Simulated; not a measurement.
# Cu2F4, PBEsol: a self-consistent calculation at fixed positions

Program: an electronic-structure code (development build), plane waves with its own PAW datasets. The cell is a known structure type with other elements put in, at an estimated volume. It was generated, and needn't be a real material.

## Input

Lengths are in Å, energies in eV and positions fractional. Keys for the starting density, mixing and convergence are left out.

```yaml
crystal:
  lattice:
    - [4.8571369, 0.0, 0.0]
    - [0.0, 4.8571369, 0.0]
    - [0.0, 0.0, 3.29938078]
  atoms:
    - { symbol: Cu, position: [0.0, 0.0, 0.0] }
    - { symbol: Cu, position: [0.5, 0.5, 0.5] }
    - { symbol: F, position: [0.3053, 0.3053, 0.0] }
    - { symbol: F, position: [0.1947, 0.8053, 0.5] }
    - { symbol: F, position: [0.6947, 0.6947, 0.0] }
    - { symbol: F, position: [0.8053, 0.1947, 0.5] }
kpoints:
  mp_grid: { grid: [4, 4, 6], shift: [0.5, 0.5, 0.5] }
magnetization:
  spin_polarized: false
scf:
  occupations: { method: gaussian, width: 0.0565 }
  lower_state_search: "off"
hamiltonian:
  pseudopotentials: { kind: paw }
  xc: pbesol
total_charge: 2
basis:
  ecutwfc: 420
```

## Result

- Free energy: -16382.3631 eV per cell, -2730.3938 eV per atom (its zero depends on the PAW datasets)
- Energy extrapolated to zero smearing: -16382.3597 eV per cell
- Valence electrons: 64
- k-points at the start of the run: 9
- Spin: not polarised

Electrons near each atom are the smooth valence density's integral over a sphere (radii in Å: Cu 1.40, F 0.96). The spheres may overlap, only waves up to 11 Å⁻¹ are summed, and the values aren't ionic charges.

| Atom | Electrons |
|---|---|
| Cu 1 | 17.83 |
| Cu 2 | 17.83 |
| F 3 | 6.47 |
| F 4 | 6.47 |
| F 5 | 6.47 |
| F 6 | 6.47 |

Long-wave Fourier components of the smooth valence density, as its integral over the cell times exp(-iG·r), in electrons:

| h k l | d, Å | Re | Im |
|---|---|---|---|
| 1 1 0 | 3.434 | 32.4 | 0.00 |
| 1 -1 0 | 3.434 | 32.4 | 0.00 |
| 0 1 1 | 2.729 | 20.3 | 0.00 |
| 0 1 -1 | 2.729 | 20.3 | 0.00 |
| 1 0 1 | 2.729 | 20.3 | 0.00 |
| 1 0 -1 | 2.729 | 20.3 | 0.00 |
| 0 2 0 | 2.429 | 11.5 | 0.00 |
| 2 0 0 | 2.429 | 11.5 | 0.00 |
| 1 1 1 | 2.379 | -16.2 | 0.00 |
| 1 1 -1 | 2.379 | -16.2 | 0.00 |
| 1 -1 1 | 2.379 | 16.2 | 0.00 |
| 1 -1 -1 | 2.379 | 16.2 | 0.00 |
| 1 2 0 | 2.172 | 10.2 | 0.00 |
| 1 -2 0 | 2.172 | -10.2 | 0.00 |

This state isn't known to be the ground state.
